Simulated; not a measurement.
# Sn8Au2In, a composed functional: a self-consistent calculation at fixed positions

Program: an electronic-structure code (development build), plane waves with its own PAW datasets. The cell is a crystal's, with a point defect. It was generated, and needn't be a real material.

## Input

Lengths are in Å, energies in eV and positions fractional. Keys for the starting density, mixing and convergence are left out.

```yaml
crystal:
  lattice:
    - [-7.024914, 0.024146, -0.056275]
    - [0.02416, -6.58125, -0.0917]
    - [0.038499, 3.372996, 5.97681]
  atoms:
    - { symbol: Sn, position: [0.850961, 0.789228, 0.230752] }
    - { symbol: Sn, position: [0.18948, 0.427909, 0.229938] }
    - { symbol: Sn, position: [0.656767, 0.276403, 0.214951] }
    - { symbol: Sn, position: [0.315556, 0.96939, 0.220376] }
    - { symbol: Au, position: [0.998322, 0.025012, 0.03114] }
    - { symbol: Au, position: [0.487684, 0.509276, 0.97062] }
    - { symbol: Sn, position: [0.646516, 0.68875, 0.714042] }
    - { symbol: Sn, position: [0.317291, 0.035629, 0.746493] }
    - { symbol: Sn, position: [0.834806, 0.205783, 0.697438] }
    - { symbol: Sn, position: [0.165666, 0.512986, 0.719348] }
    - { symbol: In, position: [0.001022, 0.232837, 0.420538] }
kpoints:
  mp_grid: { grid: [3, 3, 3], shift: [0.0, 0.5, 0.0] }
magnetization:
  spin_polarized: false
scf:
  occupations: { method: fermi_dirac }
  lower_state_search: "off"
hamiltonian:
  pseudopotentials: { kind: paw }
  xc: { exchange: r2scan, correlation: pbe }
basis:
  ecutwfc: 500
```

## Result

- Free energy: -80232.1827 eV per cell, -7293.8348 eV per atom (its zero depends on the PAW datasets)
- Energy extrapolated to zero smearing: -80232.1156 eV per cell
- Valence electrons: 163
- k-points at the start of the run: 14
- Spin: not polarised

Electrons near each atom are the smooth valence density's integral over a sphere (radii in Å: Sn 1.40, Au 1.40, In 1.40). The spheres may overlap, only waves up to 11 Å⁻¹ are summed, and the values aren't ionic charges.

| Atom | Electrons |
|---|---|
| Sn 1 | 12.20 |
| Sn 2 | 12.31 |
| Sn 3 | 12.17 |
| Sn 4 | 12.26 |
| Au 5 | 18.23 |
| Au 6 | 17.87 |
| Sn 7 | 12.08 |
| Sn 8 | 12.09 |
| Sn 9 | 12.40 |
| Sn 10 | 12.47 |
| In 11 | 12.58 |

Long-wave Fourier components of the smooth valence density, as its integral over the cell times exp(-iG·r), in electrons:

| h k l | d, Å | Re | Im |
|---|---|---|---|
| 1 0 0 | 7.024 | 11.6 | -5.23 |
| 0 0 1 | 5.929 | 21.6 | -5.94 |
| 0 1 -1 | 5.822 | 8.37 | 17.5 |
| 0 1 0 | 5.686 | 1.39 | -17.5 |
| 1 0 -1 | 4.568 | -10.5 | 7.07 |
| 1 0 1 | 4.494 | -11.0 | -14.8 |
| 1 1 -1 | 4.486 | 12.9 | 8.62 |
| 1 -1 1 | 4.479 | 15.6 | -13.7 |
| 1 -1 0 | 4.451 | 22.4 | 13.7 |
| 1 1 0 | 4.389 | 17.6 | -13.0 |
| 2 0 0 | 3.512 | -1.71 | 1.00 |
| 0 1 -2 | 3.431 | -2.71 | 3.75 |
| 0 1 1 | 3.347 | -4.24 | -1.82 |
| 0 2 -1 | 3.290 | 1.52 | -7.33 |

This state isn't known to be the ground state.
